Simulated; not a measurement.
# Ca15O16, r2SCAN: a self-consistent calculation at fixed positions

Program: an electronic-structure code (development build), plane waves with its own PAW datasets. The cell is a crystal's, with a point defect. It was generated, and needn't be a real material. It carries a charge of -1 e.

## Input

Lengths are in Å, energies in eV and positions fractional. Keys for the starting density, mixing and convergence are left out.

```yaml
crystal:
  lattice:
    - [-4.85352534, 4.85352534, 4.85352534]
    - [4.85352534, -4.85352534, 4.85352534]
    - [4.85352534, 4.85352534, -4.85352534]
  atoms:
    - { symbol: Ca, position: [0.0, 0.25, 0.75] }
    - { symbol: Ca, position: [0.0, 0.5, 0.5] }
    - { symbol: Ca, position: [0.0, 0.75, 0.25] }
    - { symbol: Ca, position: [0.25, 0.0, 0.75] }
    - { symbol: Ca, position: [0.25, 0.25, 0.5] }
    - { symbol: Ca, position: [0.25, 0.5, 0.25] }
    - { symbol: Ca, position: [0.25, 0.75, 0.0] }
    - { symbol: Ca, position: [0.5, 0.0, 0.5] }
    - { symbol: Ca, position: [0.5, 0.25, 0.25] }
    - { symbol: Ca, position: [0.5, 0.5, 0.0] }
    - { symbol: Ca, position: [0.5, 0.75, 0.75] }
    - { symbol: Ca, position: [0.75, 0.0, 0.25] }
    - { symbol: Ca, position: [0.75, 0.25, 0.0] }
    - { symbol: Ca, position: [0.75, 0.5, 0.75] }
    - { symbol: Ca, position: [0.75, 0.75, 0.5] }
    - { symbol: O, position: [0.5, 0.5, 0.5] }
    - { symbol: O, position: [0.5, 0.75, 0.25] }
    - { symbol: O, position: [0.5, 0.0, 0.0] }
    - { symbol: O, position: [0.5, 0.25, 0.75] }
    - { symbol: O, position: [0.75, 0.5, 0.25] }
    - { symbol: O, position: [0.741683608, 0.741683608, 0.0], spin: 0.1667 }
    - { symbol: O, position: [0.741683608, 0.0, 0.741683608], spin: 0.1667 }
    - { symbol: O, position: [0.75, 0.25, 0.5] }
    - { symbol: O, position: [0.0, 0.5, 0.0] }
    - { symbol: O, position: [0.0, 0.741683608, 0.741683608], spin: 0.1667 }
    - { symbol: O, position: [0.0, 0.0, 0.5] }
    - { symbol: O, position: [0.0, 0.258316392, 0.258316392], spin: 0.1667 }
    - { symbol: O, position: [0.25, 0.5, 0.75] }
    - { symbol: O, position: [0.25, 0.75, 0.5] }
    - { symbol: O, position: [0.258316392, 0.0, 0.258316392], spin: 0.1667 }
    - { symbol: O, position: [0.258316392, 0.258316392, 0.0], spin: 0.1667 }
kpoints:
  mp_grid: { grid: [3, 3, 3], shift: [0.5, 0.5, 0.5] }
magnetization:
  spin_polarized: true
scf:
  occupations: { method: fermi_dirac, width: 0.0329 }
hamiltonian:
  pseudopotentials: { kind: paw }
  xc: r2scan
basis:
  ecutwfc: 500
total_charge: -1
```

## Result

- Free energy: -36467.6517 eV per cell, -1176.3759 eV per atom (its zero depends on the PAW datasets)
- Energy extrapolated to zero smearing: -36467.6422 eV per cell
- Valence electrons: 247
- k-points at the start of the run: 4
- Spin: collinear

Electrons near each atom are the smooth valence density's integral over a sphere (radii in Å: Ca 1.40, O 0.95). The spheres may overlap, only waves up to 11 Å⁻¹ are summed, and the values aren't ionic charges. The spin moments are the program's own, from other spheres that don't overlap.

| Atom | Electrons | Spin moment, μB |
|---|---|---|
| Ca 1 | 8.59 | 0.00 |
| Ca 2 | 8.66 | 0.00 |
| Ca 3 | 8.59 | 0.00 |
| Ca 4 | 8.59 | 0.00 |
| Ca 5 | 8.59 | 0.00 |
| Ca 6 | 8.59 | 0.00 |
| Ca 7 | 8.59 | 0.00 |
| Ca 8 | 8.66 | 0.00 |
| Ca 9 | 8.59 | 0.00 |
| Ca 10 | 8.66 | 0.00 |
| Ca 11 | 8.59 | 0.00 |
| Ca 12 | 8.59 | 0.00 |
| Ca 13 | 8.59 | 0.00 |
| Ca 14 | 8.59 | 0.00 |
| Ca 15 | 8.59 | 0.00 |
| O 16 | 5.69 | 0.00 |
| O 17 | 5.69 | 0.01 |
| O 18 | 5.69 | 0.00 |
| O 19 | 5.69 | 0.01 |
| O 20 | 5.69 | 0.01 |
| O 21 | 5.63 | 0.16 |
| O 22 | 5.63 | 0.16 |
| O 23 | 5.69 | 0.01 |
| O 24 | 5.69 | 0.00 |
| O 25 | 5.63 | 0.16 |
| O 26 | 5.69 | 0.00 |
| O 27 | 5.63 | 0.16 |
| O 28 | 5.69 | 0.01 |
| O 29 | 5.69 | 0.01 |
| O 30 | 5.63 | 0.16 |
| O 31 | 5.63 | 0.16 |

Long-wave Fourier components of the smooth valence density, as the integral over the cell of the density times exp(-iG·r), in electrons:

| h k l | d, Å | Re | Im |
|---|---|---|---|
| 0 0 1 | 6.864 | -9.74 | 0.00 |
| 0 1 0 | 6.864 | -9.74 | 0.00 |
| 0 1 -1 | 6.864 | -9.74 | 0.00 |
| 1 0 0 | 6.864 | -9.74 | 0.00 |
| 1 0 -1 | 6.864 | -9.74 | 0.00 |
| 1 -1 0 | 6.864 | -9.74 | 0.00 |
| 1 1 -1 | 4.854 | -7.40 | 0.00 |
| 1 -1 1 | 4.854 | -7.40 | 0.00 |
| 1 -1 -1 | 4.854 | -7.40 | 0.00 |
| 0 1 1 | 3.963 | -7.84 | 0.00 |
| 0 1 -2 | 3.963 | -7.84 | 0.00 |
| 0 2 -1 | 3.963 | -7.84 | 0.00 |
| 1 0 1 | 3.963 | -7.84 | 0.00 |
| 1 0 -2 | 3.963 | -7.84 | 0.00 |

This state isn't known to be the ground state.
